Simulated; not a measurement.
# Sr2Cu6P5, PBEsol: a self-consistent calculation at fixed positions

Program: an electronic-structure code (development build), plane waves with its own PAW datasets. The cell is a slab in vacuum. It was generated, and needn't be a real material.

## Input

Lengths are in Å, energies in eV and positions fractional. Keys for the starting density, mixing and convergence are left out.

```yaml
crystal:
  lattice:
    - [4.185153, 0.0, 0.0]
    - [2.106974, -12.644076, 0.0]
    - [0.0, 0.0, 19.65009459]
  atoms:
    - { symbol: Sr, position: [0.325022, 0.336048, 0.55368954] }
    - { symbol: Sr, position: [0.654055, 0.704153, 0.40611011] }
    - { symbol: Cu, position: [0.037933, 0.948822, 0.59388989] }
    - { symbol: Cu, position: [0.532855, 0.921878, 0.48738447] }
    - { symbol: Cu, position: [0.914535, 0.158675, 0.57547225] }
    - { symbol: Cu, position: [0.452745, 0.126434, 0.46640139] }
    - { symbol: Cu, position: [0.738155, 0.539877, 0.52996752] }
    - { symbol: Cu, position: [0.249144, 0.504843, 0.42801928] }
    - { symbol: P, position: [0.501827, 0.047909, 0.58540937] }
    - { symbol: P, position: [0.094892, 0.821575, 0.50032039] }
    - { symbol: P, position: [0.883201, 0.222699, 0.45704105] }
    - { symbol: P, position: [0.171761, 0.631157, 0.5214068] }
    - { symbol: P, position: [0.800589, 0.406093, 0.4375909] }
kpoints:
  mp_grid: { grid: [4, 2, 1], shift: [0.0, 0.5, 0.0] }
magnetization:
  spin_polarized: false
scf:
  occupations: { method: fermi_dirac }
hamiltonian:
  pseudopotentials: { kind: paw }
  xc: pbesol
basis:
  ecutwfc: 420
efield:
  axis: 3
  dipole_correction: true
```

## Result

- Free energy: -50215.2019 eV per cell, -3862.7078 eV per atom (its zero depends on the PAW datasets)
- Energy extrapolated to zero smearing: -50215.1402 eV per cell
- Valence electrons: 159
- k-points at the start of the run: 4
- Spin: not polarised

Electrons near each atom are the smooth valence density's integral over a sphere (radii in Å: Sr 1.40, Cu 1.40, P 1.39). The spheres may overlap, only waves up to 11 Å⁻¹ are summed, and the values aren't ionic charges.

| Atom | Electrons |
|---|---|
| Sr 1 | 8.06 |
| Sr 2 | 8.03 |
| Cu 3 | 18.36 |
| Cu 4 | 18.42 |
| Cu 5 | 18.44 |
| Cu 6 | 18.43 |
| Cu 7 | 18.50 |
| Cu 8 | 18.47 |
| P 9 | 4.44 |
| P 10 | 4.42 |
| P 11 | 4.47 |
| P 12 | 4.45 |
| P 13 | 4.46 |

Long-wave Fourier components of the smooth valence density, as its integral over the cell times exp(-iG·r), in electrons:

| h k l | d, Å | Re | Im |
|---|---|---|---|
| 0 0 1 | 19.650 | -146 | 6.78 |
| 0 1 0 | 12.644 | 13.5 | -9.25 |
| 0 1 1 | 10.633 | -5.18 | 26.9 |
| 0 1 -1 | 10.633 | -18.0 | -9.45 |
| 0 0 2 | 9.825 | 110 | -10.8 |
| 0 1 2 | 7.758 | -3.38 | -35.5 |
| 0 1 -2 | 7.758 | 17.0 | 21.6 |
| 0 0 3 | 6.550 | -64.7 | 10.2 |
| 0 2 0 | 6.322 | 37.7 | -16.4 |
| 0 2 1 | 6.018 | -36.4 | 18.5 |
| 0 2 -1 | 6.018 | -33.0 | 11.9 |
| 0 1 3 | 5.816 | 8.54 | 30.4 |
| 0 1 -3 | 5.816 | -11.7 | -23.1 |
| 0 2 2 | 5.316 | 29.1 | -16.2 |

This state isn't known to be the ground state.
